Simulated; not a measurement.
# Sr2InTaO6, PBE: a self-consistent calculation at fixed positions

Program: an electronic-structure code (development build), plane waves with its own PAW datasets. The cell matches entry 1544361 of the Crystallography Open Database, at 1.031 times its volume per atom.

## Input

Lengths are in Å, energies in eV and positions fractional. Keys for the starting density, mixing and convergence are left out.

```yaml
crystal:
  lattice:
    - [0.0, 5.83717, 0.0]
    - [5.83717, 0.0, 0.0]
    - [2.918585, 2.918585, -4.138185]
  atoms:
    - { symbol: Sr, position: [0.75, 0.25, 0.5] }
    - { symbol: Sr, position: [0.25, 0.75, 0.5] }
    - { symbol: In, position: [0.0, 0.0, 0.0] }
    - { symbol: Ta, position: [0.5, 0.5, 0.0] }
    - { symbol: O, position: [0.2641, 0.2641, 0.4718] }
    - { symbol: O, position: [0.7359, 0.7359, 0.5282] }
    - { symbol: O, position: [0.28, 0.2229, 0.0] }
    - { symbol: O, position: [0.2229, 0.72, 0.0] }
    - { symbol: O, position: [0.72, 0.7771, 0.0] }
    - { symbol: O, position: [0.7771, 0.28, 0.0] }
kpoints:
  mp_grid: { grid: [4, 4, 4], shift: [0.0, 0.0, 0.0] }
magnetization:
  spin_polarized: false
scf:
  occupations: { method: fermi_dirac }
  lower_state_search: "off"
hamiltonian:
  pseudopotentials: { kind: paw }
  xc: pbe
basis:
  ecutwfc: 420
```

## Result

- Free energy: -26034.5256 eV per cell, -2603.4526 eV per atom (its zero depends on the PAW datasets)
- Energy extrapolated to zero smearing: -26034.5256 eV per cell
- Valence electrons: 82
- k-points at the start of the run: 14
- Spin: not polarised

Electrons near each atom are the smooth valence density's integral over a sphere (radii in Å: Sr 1.40, In 1.40, Ta 1.40, O 0.95). The spheres may overlap, only waves up to 11 Å⁻¹ are summed, and the values aren't ionic charges.

| Atom | Electrons |
|---|---|
| Sr 1 | 7.97 |
| Sr 2 | 7.97 |
| In 3 | 11.85 |
| Ta 4 | 11.69 |
| O 5 | 5.73 |
| O 6 | 5.73 |
| O 7 | 5.71 |
| O 8 | 5.71 |
| O 9 | 5.71 |
| O 10 | 5.71 |

Long-wave Fourier components of the smooth valence density, as the integral over the cell of the density times exp(-iG·r), in electrons:

| h k l | d, Å | Re | Im |
|---|---|---|---|
| 0 1 0 | 4.770 | -0.51 | 0.00 |
| 0 1 1 | 4.770 | -0.51 | 0.00 |
| 1 0 0 | 4.770 | -0.51 | 0.00 |
| 1 0 1 | 4.770 | -0.51 | 0.00 |
| 0 0 1 | 4.138 | 16.1 | 0.00 |
| 1 1 1 | 4.128 | 15.2 | 0.00 |
| 1 -1 0 | 4.128 | 15.2 | 0.00 |
| 1 1 0 | 2.922 | 13.1 | 0.00 |
| 1 1 2 | 2.922 | 13.1 | 0.00 |
| 1 -1 1 | 2.922 | 13.1 | 0.00 |
| 1 -1 -1 | 2.922 | 13.1 | 0.00 |
| 0 2 1 | 2.919 | 14.7 | 0.00 |
| 2 0 1 | 2.919 | 14.7 | 0.00 |
| 0 1 2 | 2.494 | 3.26 | 0.00 |

This state isn't known to be the ground state.
